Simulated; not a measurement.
# C4Ge4Zr2, r2SCAN: a self-consistent calculation at fixed positions

Program: an electronic-structure code (development build), plane waves with its own PAW datasets. The cell is a known structure type with other elements put in, then strained and with its atoms displaced. It was generated, and needn't be a real material.

## Input

Lengths are in Å, energies in eV and positions fractional. Keys for the starting density, mixing and convergence are left out.

```yaml
crystal:
  lattice:
    - [5.627576, 0.007061, -0.024247]
    - [0.007061, 5.591215, -0.022117]
    - [-0.016967, -0.015477, 3.953468]
  atoms:
    - { symbol: C, position: [0.162907, 0.664356, 0.531733] }
    - { symbol: C, position: [0.356751, 0.15598, 0.467697] }
    - { symbol: C, position: [0.840172, 0.334197, 0.463577] }
    - { symbol: C, position: [0.66324, 0.845341, 0.489201] }
    - { symbol: Ge, position: [0.36022, 0.862579, 0.476634] }
    - { symbol: Ge, position: [0.14929, 0.369099, 0.502851] }
    - { symbol: Ge, position: [0.654111, 0.129275, 0.504828] }
    - { symbol: Ge, position: [0.844685, 0.621061, 0.486171] }
    - { symbol: Zr, position: [0.960551, 0.997369, 0.009849] }
    - { symbol: Zr, position: [0.491785, 0.499635, 0.997936] }
kpoints:
  mp_grid: { grid: [3, 3, 5], shift: [0.0, 0.5, 0.5] }
magnetization:
  spin_polarized: false
scf:
  occupations: { method: fermi_dirac }
  lower_state_search: "off"
hamiltonian:
  pseudopotentials: { kind: paw }
  xc: r2scan
basis:
  ecutwfc: 500
```

## Result

- Free energy: -26583.4106 eV per cell, -2658.3411 eV per atom (its zero depends on the PAW datasets)
- Energy extrapolated to zero smearing: -26583.3332 eV per cell
- Valence electrons: 96
- k-points at the start of the run: 23
- Spin: not polarised

Electrons near each atom are the smooth valence density's integral over a sphere (radii in Å: C 1.06, Ge 1.40, Zr 1.40). The spheres may overlap, only waves up to 11 Å⁻¹ are summed, and the values aren't ionic charges.

| Atom | Electrons |
|---|---|
| C 1 | 4.79 |
| C 2 | 4.84 |
| C 3 | 4.99 |
| C 4 | 4.99 |
| Ge 5 | 15.53 |
| Ge 6 | 15.22 |
| Ge 7 | 15.88 |
| Ge 8 | 15.38 |
| Zr 9 | 10.07 |
| Zr 10 | 10.04 |

Long-wave Fourier components of the smooth valence density, as its integral over the cell times exp(-iG·r), in electrons:

| h k l | d, Å | Re | Im |
|---|---|---|---|
| 1 0 0 | 5.627 | -1.24 | 3.02 |
| 0 1 0 | 5.591 | -0.46 | -0.03 |
| 1 1 0 | 3.971 | -5.80 | 1.74 |
| 1 -1 0 | 3.961 | -6.87 | 3.66 |
| 0 0 1 | 3.953 | -40.3 | -3.34 |
| 1 0 -1 | 3.248 | 0.31 | -0.04 |
| 0 1 -1 | 3.240 | -0.50 | 1.37 |
| 1 0 1 | 3.222 | 0.82 | 0.55 |
| 0 1 1 | 3.216 | 1.26 | -0.83 |
| 1 1 -1 | 2.818 | 30.7 | 1.55 |
| 2 0 0 | 2.814 | -4.86 | 3.75 |
| 1 -1 -1 | 2.799 | 29.9 | -0.36 |
| 1 -1 1 | 2.798 | 27.4 | 0.79 |
| 0 2 0 | 2.796 | 4.72 | 0.06 |

This state isn't known to be the ground state.
